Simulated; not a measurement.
# In2MnSe4, a composed functional: a self-consistent calculation at fixed positions

Program: an electronic-structure code (development build), plane waves with its own PAW datasets. The cell is a known structure type with other elements put in, then strained and with its atoms displaced. It was generated, and needn't be a real material.

## Input

Lengths are in Å, energies in eV and positions fractional. Keys for the starting density, mixing and convergence are left out.

```yaml
crystal:
  lattice:
    - [-0.00143, 5.791879, -0.008667]
    - [5.817311, -0.00143, 0.022555]
    - [2.885393, 2.903888, -5.846678]
  atoms:
    - { symbol: In, position: [0.490814, 0.483305, 0.00557] }
    - { symbol: In, position: [0.745712, 0.250126, 0.493212] }
    - { symbol: Mn, position: [0.008917, 0.996521, 0.003775] }
    - { symbol: Se, position: [0.37154, 0.376692, 0.748418] }
    - { symbol: Se, position: [0.617687, 0.115887, 0.25574] }
    - { symbol: Se, position: [0.871856, 0.870294, 0.752768] }
    - { symbol: Se, position: [0.128635, 0.626853, 0.242459] }
kpoints:
  mp_grid: { grid: [2, 2, 2], shift: [0, 0, 0] }
magnetization:
  spin_polarized: false
scf:
  occupations: { method: cold, width: 0.2191 }
hamiltonian:
  pseudopotentials: { kind: paw }
  xc:
    exchange: pbe
    correlation: pbe
    exx: [{ coeff: 0.293, omega: 0.564 }, { coeff: 0.094 }]
basis:
  ecutwfc: 420
```

## Result

The hybrid ran on the mesh above. Its free energy and density were then corrected to a 4×4×3 mesh, by adding the change that a PBE run showed between the two meshes.

- Free energy: -36985.1714 eV per cell, -5283.5959 eV per atom (its zero depends on the PAW datasets)
- Valence electrons: 105
- k-points at the start of the run: 8
- Spin: not polarised

Electrons near each atom are the smooth valence density's integral over a sphere (radii in Å: In 1.40, Mn 1.40, Se 1.40). The spheres may overlap, only waves up to 11 Å⁻¹ are summed, and the values aren't ionic charges.

| Atom | Electrons |
|---|---|
| In 1 | 11.62 |
| In 2 | 11.59 |
| Mn 3 | 14.18 |
| Se 4 | 15.13 |
| Se 5 | 15.13 |
| Se 6 | 15.06 |
| Se 7 | 15.14 |

Long-wave Fourier components of the smooth valence density, as its integral over the cell times exp(-iG·r), in electrons:

| h k l | d, Å | Re | Im |
|---|---|---|---|
| 0 0 1 | 5.854 | 13.6 | -1.05 |
| 0 1 0 | 5.226 | 2.87 | -10.1 |
| 1 0 1 | 5.197 | 3.66 | -11.4 |
| 0 1 1 | 5.194 | 1.86 | 9.64 |
| 1 0 0 | 5.185 | 1.63 | 8.30 |
| 1 -1 0 | 4.105 | 11.8 | -1.05 |
| 1 1 1 | 4.103 | 11.8 | 0.18 |
| 1 -1 1 | 3.373 | 27.4 | 45.7 |
| 1 1 0 | 3.365 | 26.0 | 47.9 |
| 1 1 2 | 3.355 | 29.0 | -45.9 |
| 1 -1 -1 | 3.349 | 27.4 | -47.5 |
| 0 1 -1 | 3.252 | 2.53 | 8.94 |
| 1 0 2 | 3.241 | 0.66 | 6.46 |
| 1 0 -1 | 3.232 | 4.15 | -9.99 |

This state isn't known to be the ground state.
